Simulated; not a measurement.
# CuI, r2SCANh: a self-consistent calculation at fixed positions

Program: an electronic-structure code (development build), plane waves with its own PAW datasets. The cell is a known structure type with other elements put in, then strained and with its atoms displaced. It was generated, and needn't be a real material.

## Input

Lengths are in Å, energies in eV and positions fractional. Keys for the starting density, mixing and convergence are left out.

```yaml
crystal:
  lattice:
    - [0.144098, 3.341365, 3.207981]
    - [3.325322, 0.175367, 3.176712]
    - [3.293999, 3.278773, 0.20669]
  atoms:
    - { symbol: Cu, position: [0.015651, 0.919707, 0.077022] }
    - { symbol: I, position: [0.245342, 0.231131, 0.294259] }
kpoints:
  mp_grid: { grid: [3, 3, 3], shift: [0, 0, 0] }
magnetization:
  spin_polarized: false
scf:
  occupations: { method: fermi_dirac }
hamiltonian:
  pseudopotentials: { kind: paw }
  xc: r2scanh
basis:
  ecutwfc: 500
```

## Result

The hybrid ran on the mesh above. Its free energy and density were then corrected to a 5×5×5 mesh, by adding the change that an r2SCAN run showed between the two meshes.

- Free energy: -14158.7322 eV per cell, -7079.3661 eV per atom (its zero depends on the PAW datasets)
- Valence electrons: 36
- k-points at the start of the run: 14
- Spin: not polarised

Electrons near each atom are the smooth valence density's integral over a sphere (radii in Å: Cu 1.40, I 1.40). The spheres may overlap, only waves up to 11 Å⁻¹ are summed, and the values aren't ionic charges.

| Atom | Electrons |
|---|---|
| Cu 1 | 18.27 |
| I 2 | 15.13 |

Long-wave Fourier components of the smooth valence density, as its integral over the cell times exp(-iG·r), in electrons:

| h k l | d, Å | Re | Im |
|---|---|---|---|
| 1 1 1 | 3.877 | 17.6 | 10.8 |
| 1 0 0 | 3.652 | 16.0 | -13.3 |
| 0 1 0 | 3.602 | 15.1 | -3.93 |
| 0 0 1 | 3.549 | 10.6 | -18.3 |
| 0 1 1 | 3.233 | 4.47 | 2.06 |
| 1 0 1 | 3.214 | 2.20 | -5.65 |
| 1 1 0 | 3.079 | 3.37 | 4.35 |
| 1 1 2 | 2.316 | 17.9 | -9.87 |
| 2 1 1 | 2.311 | 20.2 | -3.00 |
| 1 2 1 | 2.292 | 19.2 | 5.21 |
| 1 -1 0 | 2.244 | 17.7 | -7.80 |
| 1 0 -1 | 2.172 | 18.2 | 6.77 |
| 0 1 -1 | 2.146 | 13.2 | 12.9 |
| 1 2 2 | 2.002 | 9.67 | -6.82 |

This state isn't known to be the ground state.
